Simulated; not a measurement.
# NbLaTe2, a composed functional: a self-consistent calculation at fixed positions

Program: an electronic-structure code (development build), plane waves with its own PAW datasets. The cell is a known structure type with other elements put in, at an estimated volume. It was generated, and needn't be a real material.

## Input

Lengths are in Å, energies in eV and positions fractional. Keys for the starting density, mixing and convergence are left out.

```yaml
crystal:
  lattice:
    - [0.0, 3.93779945, 0.0]
    - [3.93779945, 0.0, 0.0]
    - [1.96889922, 1.96889922, -7.64455385]
  atoms:
    - { symbol: Nb, position: [0.75, 0.25, 0.5] }
    - { symbol: La, position: [0.0, 0.0, 0.0] }
    - { symbol: Te, position: [0.369, 0.369, 0.262] }
    - { symbol: Te, position: [0.631, 0.631, 0.738] }
kpoints:
  mp_grid: { grid: [5, 5, 3], shift: [0.5, 0.5, 0.5] }
magnetization:
  spin_polarized: false
scf:
  occupations: { method: fermi_dirac, width: 0.0485 }
  lower_state_search: "off"
hamiltonian:
  pseudopotentials: { kind: paw }
  xc: { exchange: slater, correlation: none }
basis:
  ecutwfc: 420
```

## Result

- Free energy: -23649.6560 eV per cell, -5912.4140 eV per atom (its zero depends on the PAW datasets)
- Energy extrapolated to zero smearing: -23649.6389 eV per cell
- Valence electrons: 56
- k-points at the start of the run: 24
- Spin: not polarised

Electrons near each atom are the smooth valence density's integral over a sphere (radii in Å: Nb 1.40, La 1.40, Te 1.40). The spheres may overlap, only waves up to 11 Å⁻¹ are summed, and the values aren't ionic charges.

| Atom | Electrons |
|---|---|
| Nb 1 | 11.28 |
| La 2 | 8.15 |
| Te 3 | 14.25 |
| Te 4 | 14.25 |

Long-wave Fourier components of the smooth valence density, as its integral over the cell times exp(-iG·r), in electrons:

| h k l | d, Å | Re | Im |
|---|---|---|---|
| 0 0 1 | 7.645 | -4.67 | 0.00 |
| 0 0 2 | 3.822 | -8.23 | 0.00 |
| 0 1 0 | 3.813 | -9.70 | -8.37 |
| 0 1 1 | 3.813 | -9.70 | 8.37 |
| 1 0 0 | 3.813 | -9.70 | 8.37 |
| 1 0 1 | 3.813 | -9.70 | -8.37 |
| 0 1 2 | 3.116 | 19.3 | -7.02 |
| 0 1 -1 | 3.116 | 19.3 | 7.02 |
| 1 0 2 | 3.116 | 19.3 | 7.02 |
| 1 0 -1 | 3.116 | 19.3 | -7.02 |
| 1 -1 0 | 2.784 | 14.7 | 0.00 |
| 1 1 1 | 2.784 | 14.7 | 0.00 |
| 1 1 0 | 2.616 | 7.46 | 0.00 |
| 1 1 2 | 2.616 | 7.46 | 0.00 |

This state isn't known to be the ground state.
